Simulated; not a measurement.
# Pb3Te2, a composed functional: a self-consistent calculation at fixed positions

Program: an electronic-structure code (development build), plane waves with its own PAW datasets. The cell is a stack of two films. It was generated, and needn't be a real material.

## Input

Lengths are in Å, energies in eV and positions fractional. Keys for the starting density, mixing and convergence are left out.

```yaml
crystal:
  lattice:
    - [4.048411, -0.011826, -0.014188]
    - [2.034447, -3.502566, -0.009001]
    - [-0.043542, 0.006757, 12.495557]
  atoms:
    - { symbol: Pb, position: [0.099208, 0.072652, 0.097892] }
    - { symbol: Pb, position: [0.480804, 0.388337, 0.485402] }
    - { symbol: Te, position: [0.804177, 0.73576, 0.293191] }
    - { symbol: Te, position: [0.156119, 0.044891, 0.687277] }
    - { symbol: Pb, position: [0.876004, 0.029265, 0.913548] }
kpoints:
  mp_grid: { grid: [5, 5, 2], shift: [0.5, 0.0, 0.5] }
magnetization:
  spin_polarized: false
scf:
  occupations: { method: fermi_dirac, width: 0.1383 }
  lower_state_search: "off"
hamiltonian:
  pseudopotentials: { kind: paw }
  xc: { exchange: { b88: 0.34, slater: 0.66 }, correlation: pbesol }
basis:
  ecutwfc: 420
```

## Result

- Free energy: -48731.4233 eV per cell, -9746.2847 eV per atom (its zero depends on the PAW datasets)
- Energy extrapolated to zero smearing: -48731.3023 eV per cell
- Valence electrons: 74
- k-points at the start of the run: 25
- Spin: not polarised

Electrons near each atom are the smooth valence density's integral over a sphere (radii in Å: Pb 1.40, Te 1.40). The spheres may overlap, only waves up to 11 Å⁻¹ are summed, and the values aren't ionic charges.

| Atom | Electrons |
|---|---|
| Pb 1 | 12.05 |
| Pb 2 | 11.84 |
| Te 3 | 13.97 |
| Te 4 | 13.93 |
| Pb 5 | 12.06 |

Long-wave Fourier components of the smooth valence density, as its integral over the cell times exp(-iG·r), in electrons:

| h k l | d, Å | Re | Im |
|---|---|---|---|
| 0 0 1 | 12.495 | -1.01 | -2.64 |
| 0 0 2 | 6.248 | -0.79 | -1.22 |
| 0 0 3 | 4.165 | 7.09 | 1.37 |
| 1 1 0 | 3.513 | 9.97 | -3.92 |
| 0 1 0 | 3.497 | 18.8 | -3.28 |
| 1 0 0 | 3.495 | 14.0 | 1.17 |
| 1 1 -1 | 3.387 | -0.47 | -18.3 |
| 1 1 1 | 3.376 | 10.4 | 8.26 |
| 1 0 -1 | 3.370 | 4.37 | 0.82 |
| 0 1 -1 | 3.368 | 5.19 | -11.1 |
| 0 1 1 | 3.366 | 26.5 | 9.84 |
| 1 0 1 | 3.361 | 26.9 | 4.58 |
| 0 0 4 | 3.124 | 1.37 | 5.39 |
| 1 1 -2 | 3.070 | 33.9 | 13.3 |

This state isn't known to be the ground state.
